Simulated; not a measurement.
# Rb3GaF6, r2SCAN: a self-consistent calculation at fixed positions

Program: an electronic-structure code (development build), plane waves with its own PAW datasets. The cell is a known structure type with other elements put in, at an estimated volume. It was generated, and needn't be a real material.

## Input

Lengths are in Å, energies in eV and positions fractional. Keys for the starting density, mixing and convergence are left out.

```yaml
crystal:
  lattice:
    - [0.0, 4.501213, 4.501213]
    - [4.501213, 0.0, 4.501213]
    - [4.501213, 4.501213, 0.0]
  atoms:
    - { symbol: Rb, position: [0.25, 0.25, 0.25] }
    - { symbol: Rb, position: [0.75, 0.75, 0.75] }
    - { symbol: Rb, position: [0.0, 0.0, 0.0] }
    - { symbol: Ga, position: [0.5, 0.5, 0.5] }
    - { symbol: F, position: [0.7098, 0.2902, 0.2902] }
    - { symbol: F, position: [0.2902, 0.7098, 0.2902] }
    - { symbol: F, position: [0.2902, 0.7098, 0.7098] }
    - { symbol: F, position: [0.7098, 0.2902, 0.7098] }
    - { symbol: F, position: [0.2902, 0.2902, 0.7098] }
    - { symbol: F, position: [0.7098, 0.7098, 0.2902] }
kpoints:
  mp_grid: { grid: [4, 4, 4], shift: [0.0, 0.0, 0.0] }
magnetization:
  spin_polarized: false
scf:
  occupations: { method: fermi_dirac }
  lower_state_search: "off"
hamiltonian:
  pseudopotentials: { kind: paw }
  xc: r2scan
basis:
  ecutwfc: 500
```

## Result

- Free energy: -18495.6767 eV per cell, -1849.5677 eV per atom (its zero depends on the PAW datasets)
- Energy extrapolated to zero smearing: -18495.6767 eV per cell
- Valence electrons: 82
- k-points at the start of the run: 8
- Spin: not polarised

Electrons near each atom are the smooth valence density's integral over a sphere (radii in Å: Rb 1.40, Ga 1.40, F 0.96). The spheres may overlap, only waves up to 11 Å⁻¹ are summed, and the values aren't ionic charges.

| Atom | Electrons |
|---|---|
| Rb 1 | 7.44 |
| Rb 2 | 7.44 |
| Rb 3 | 7.58 |
| Ga 4 | 13.37 |
| F 5 | 6.76 |
| F 6 | 6.76 |
| F 7 | 6.76 |
| F 8 | 6.76 |
| F 9 | 6.76 |
| F 10 | 6.76 |

Long-wave Fourier components of the smooth valence density, as its integral over the cell times exp(-iG·r), in electrons:

| h k l | d, Å | Re | Im |
|---|---|---|---|
| 0 0 1 | 5.198 | -14.2 | 0.00 |
| 0 1 0 | 5.198 | -14.2 | 0.00 |
| 1 0 0 | 5.198 | -14.2 | 0.00 |
| 1 1 1 | 5.198 | -14.2 | 0.00 |
| 0 1 1 | 4.501 | 19.0 | 0.00 |
| 1 0 1 | 4.501 | 19.0 | 0.00 |
| 1 1 0 | 4.501 | 19.0 | 0.00 |
| 0 1 -1 | 3.183 | 14.0 | 0.00 |
| 1 0 -1 | 3.183 | 14.0 | 0.00 |
| 1 1 2 | 3.183 | 14.0 | 0.00 |
| 1 2 1 | 3.183 | 14.0 | 0.00 |
| 1 -1 0 | 3.183 | 14.0 | 0.00 |
| 2 1 1 | 3.183 | 14.0 | 0.00 |
| 0 1 2 | 2.714 | -2.85 | 0.00 |

This state isn't known to be the ground state.
